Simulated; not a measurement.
# Pb4H2Co2Ni, HSE06: a self-consistent calculation at fixed positions

Program: an electronic-structure code (development build), plane waves with its own PAW datasets. The cell is a crystal's, with a point defect. It was generated, and needn't be a real material.

## Input

Lengths are in Å, energies in eV and positions fractional. Keys for the starting density, mixing and convergence are left out.

```yaml
crystal:
  lattice:
    - [4.399813, 0.025927, -0.108039]
    - [0.025927, 4.300867, -0.107732]
    - [-0.206851, -0.206265, 8.488614]
  atoms:
    - { symbol: Pb, position: [0.267529, 0.228263, 0.677592] }
    - { symbol: Pb, position: [0.737728, 0.743115, 0.33953] }
    - { symbol: H, position: [0.253218, 0.762673, 0.497246] }
    - { symbol: H, position: [0.743769, 0.278283, 0.502386] }
    - { symbol: Pb, position: [0.244645, 0.253416, 0.174294] }
    - { symbol: Pb, position: [0.768063, 0.76249, 0.834387] }
    - { symbol: Co, position: [0.734421, 0.228793, 0.99695] }
    - { symbol: Co, position: [0.242527, 0.731989, 0.004376] }
    - { symbol: Ni, position: [0.005049, 0.204581, 0.413631] }
kpoints:
  mp_grid: { grid: [3, 3, 1], shift: [0, 0, 0] }
magnetization:
  spin_polarized: false
scf:
  occupations: { method: fermi_dirac, width: 0.1027 }
hamiltonian:
  pseudopotentials: { kind: paw }
  xc: hse06
total_charge: 1
basis:
  ecutwfc: 420
```

## Result

The hybrid ran on the mesh above. Its free energy and density were then corrected to a 4×4×2 mesh, by adding the change that a PBE run showed between the two meshes.

- Free energy: -63762.5240 eV per cell, -7084.7249 eV per atom (its zero depends on the PAW datasets)
- Valence electrons: 109
- k-points at the start of the run: 5
- Spin: not polarised

Electrons near each atom are the smooth valence density's integral over a sphere (radii in Å: Pb 1.40, H 0.66, Co 1.39, Ni 1.38). The spheres may overlap, only waves up to 11 Å⁻¹ are summed, and the values aren't ionic charges.

| Atom | Electrons |
|---|---|
| Pb 1 | 11.86 |
| Pb 2 | 11.95 |
| H 3 | 0.52 |
| H 4 | 0.70 |
| Pb 5 | 12.22 |
| Pb 6 | 12.12 |
| Co 7 | 16.52 |
| Co 8 | 16.50 |
| Ni 9 | 18.22 |

Long-wave Fourier components of the smooth valence density, as its integral over the cell times exp(-iG·r), in electrons:

| h k l | d, Å | Re | Im |
|---|---|---|---|
| 0 0 1 | 8.473 | 15.8 | -8.77 |
| 1 0 0 | 4.396 | 14.5 | -0.57 |
| 0 1 0 | 4.297 | 6.12 | -14.9 |
| 0 0 2 | 4.237 | 17.0 | 15.3 |
| 1 0 -1 | 3.982 | -11.1 | 7.47 |
| 0 1 -1 | 3.910 | 3.72 | 11.9 |
| 1 0 1 | 3.827 | -13.2 | -7.65 |
| 0 1 1 | 3.759 | -10.3 | 12.0 |
| 1 0 -2 | 3.127 | 33.1 | -11.0 |
| 0 1 -2 | 3.093 | 14.3 | -7.28 |
| 1 1 0 | 3.088 | -0.46 | -8.31 |
| 1 -1 0 | 3.057 | 7.59 | 12.9 |
| 1 0 2 | 2.979 | -19.8 | 14.4 |
| 1 1 -1 | 2.969 | 29.1 | 19.6 |

This state isn't known to be the ground state.
